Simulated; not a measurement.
# Cs3AlP6, ωPBEh: a self-consistent calculation at fixed positions

Program: an electronic-structure code (development build), plane waves with its own PAW datasets. The cell is a known structure type with other elements put in, at an estimated volume. It was generated, and needn't be a real material.

## Input

Lengths are in Å, energies in eV and positions fractional. Keys for the starting density, mixing and convergence are left out.

```yaml
crystal:
  lattice:
    - [0.0, 4.986035, 4.986035]
    - [4.986035, 0.0, 4.986035]
    - [4.986035, 4.986035, 0.0]
  atoms:
    - { symbol: Cs, position: [0.75, 0.75, 0.75] }
    - { symbol: Cs, position: [0.25, 0.25, 0.25] }
    - { symbol: Cs, position: [0.0, 0.0, 0.0] }
    - { symbol: Al, position: [0.5, 0.5, 0.5] }
    - { symbol: P, position: [0.3067, 0.6933, 0.6933] }
    - { symbol: P, position: [0.6933, 0.3067, 0.6933] }
    - { symbol: P, position: [0.6933, 0.3067, 0.3067] }
    - { symbol: P, position: [0.3067, 0.6933, 0.3067] }
    - { symbol: P, position: [0.6933, 0.6933, 0.3067] }
    - { symbol: P, position: [0.3067, 0.3067, 0.6933] }
kpoints:
  mp_grid: { grid: [2, 2, 2], shift: [0, 0, 0] }
magnetization:
  spin_polarized: false
scf:
  occupations: { method: fermi_dirac, width: 0.0379 }
hamiltonian:
  pseudopotentials: { kind: paw }
  xc: wpbeh
basis:
  ecutwfc: 420
```

## Result

The hybrid ran on the mesh above. Its free energy and density were then corrected to a 3×3×3 mesh, by adding the change that a PBE run showed between the two meshes.

- Free energy: -22078.3574 eV per cell, -2207.8357 eV per atom (its zero depends on the PAW datasets)
- Valence electrons: 60
- k-points at the start of the run: 3
- Spin: not polarised

Electrons near each atom are the smooth valence density's integral over a sphere (radii in Å: Cs 1.40, Al 1.40, P 1.39). The spheres may overlap, only waves up to 11 Å⁻¹ are summed, and the values aren't ionic charges.

| Atom | Electrons |
|---|---|
| Cs 1 | 6.70 |
| Cs 2 | 6.70 |
| Cs 3 | 6.79 |
| Al 4 | 5.70 |
| P 5 | 4.58 |
| P 6 | 4.58 |
| P 7 | 4.58 |
| P 8 | 4.58 |
| P 9 | 4.58 |
| P 10 | 4.58 |

Long-wave Fourier components of the smooth valence density, as its integral over the cell times exp(-iG·r), in electrons:

| h k l | d, Å | Re | Im |
|---|---|---|---|
| 0 1 0 | 5.757 | -3.56 | 0.00 |
| 1 0 0 | 5.757 | -3.56 | 0.00 |
| 1 1 1 | 5.757 | -3.56 | 0.00 |
| 0 0 1 | 5.757 | -3.56 | 0.00 |
| 0 1 1 | 4.986 | 4.63 | 0.00 |
| 1 0 1 | 4.986 | 4.63 | 0.00 |
| 1 1 0 | 4.986 | 4.63 | 0.00 |
| 1 2 1 | 3.526 | 10.4 | 0.00 |
| 1 -1 0 | 3.526 | 10.4 | 0.00 |
| 2 1 1 | 3.526 | 10.4 | 0.00 |
| 0 1 -1 | 3.526 | 10.4 | 0.00 |
| 1 0 -1 | 3.526 | 10.4 | 0.00 |
| 1 1 2 | 3.526 | 10.4 | 0.00 |
| 0 2 1 | 3.007 | 2.95 | 0.00 |

This state isn't known to be the ground state.
